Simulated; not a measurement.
# BaVO3, LC-ωPBE: a self-consistent calculation at fixed positions

Program: an electronic-structure code (development build), plane waves with its own PAW datasets. The cell is a known structure type with other elements put in, at an estimated volume. It was generated, and needn't be a real material.

## Input

Lengths are in Å, energies in eV and positions fractional. Keys for the starting density, mixing and convergence are left out.

```yaml
crystal:
  lattice:
    - [3.93758474, 0.0, 0.0]
    - [0.01106457, 3.93756497, 0.0]
    - [0.01106457, 0.01103491, 3.93755607]
  atoms:
    - { symbol: Ba, position: [0.0, 0.0, 0.0] }
    - { symbol: V, position: [0.4872, 0.4872, 0.4872], spin: 2.0 }
    - { symbol: O, position: [0.5109, 0.5109, 0.0193] }
    - { symbol: O, position: [0.0193, 0.5109, 0.5109] }
    - { symbol: O, position: [0.5109, 0.0193, 0.5109] }
kpoints:
  mp_grid: { grid: [5, 5, 5], shift: [0, 0, 0] }
magnetization:
  spin_polarized: true
scf:
  occupations: { method: fermi_dirac }
hamiltonian:
  pseudopotentials: { kind: paw }
  xc: lc_wpbe
basis:
  ecutwfc: 420
```

## Result

- Free energy: -10570.3551 eV per cell, -2114.0710 eV per atom (its zero depends on the PAW datasets)
- Energy extrapolated to zero smearing: -10570.3551 eV per cell
- Valence electrons: 41
- k-points at the start of the run: 19
- Spin: collinear
- Total spin moment of the cell: about 1.0 μB

Electrons near each atom are the smooth valence density's integral over a sphere (radii in Å: Ba 1.40, V 1.40, O 0.95). The spheres may overlap, only waves up to 11 Å⁻¹ are summed, and the values aren't ionic charges. The spin moments are the program's own, from other spheres that don't overlap.

| Atom | Electrons | Spin moment, μB |
|---|---|---|
| Ba 1 | 7.44 | 0.00 |
| V 2 | 13.19 | 0.76 |
| O 3 | 5.77 | 0.01 |
| O 4 | 5.77 | 0.01 |
| O 5 | 5.77 | 0.01 |

Long-wave Fourier components of the smooth valence density, as the integral over the cell of the density times exp(-iG·r), in electrons:

| h k l | d, Å | Re | Im |
|---|---|---|---|
| 0 0 1 | 3.938 | -9.48 | -0.71 |
| 0 1 0 | 3.938 | -9.48 | -0.71 |
| 1 0 0 | 3.938 | -9.48 | -0.71 |
| 0 1 1 | 2.788 | 6.26 | 2.33 |
| 1 0 1 | 2.788 | 6.26 | 2.33 |
| 1 1 0 | 2.788 | 6.26 | 2.33 |
| 1 -1 0 | 2.780 | 6.33 | 0.00 |
| 0 1 -1 | 2.780 | 6.33 | 0.00 |
| 1 0 -1 | 2.780 | 6.33 | 0.00 |
| 1 1 1 | 2.280 | 5.94 | -4.38 |
| 1 1 -1 | 2.271 | 5.95 | -1.46 |
| 1 -1 1 | 2.271 | 5.95 | -1.46 |
| 1 -1 -1 | 2.271 | 5.95 | 1.46 |
| 0 0 2 | 1.969 | 15.1 | -0.68 |

This state isn't known to be the ground state. A hybrid can settle in a wrong state on a partly filled d or f shell, so these values are doubtful.
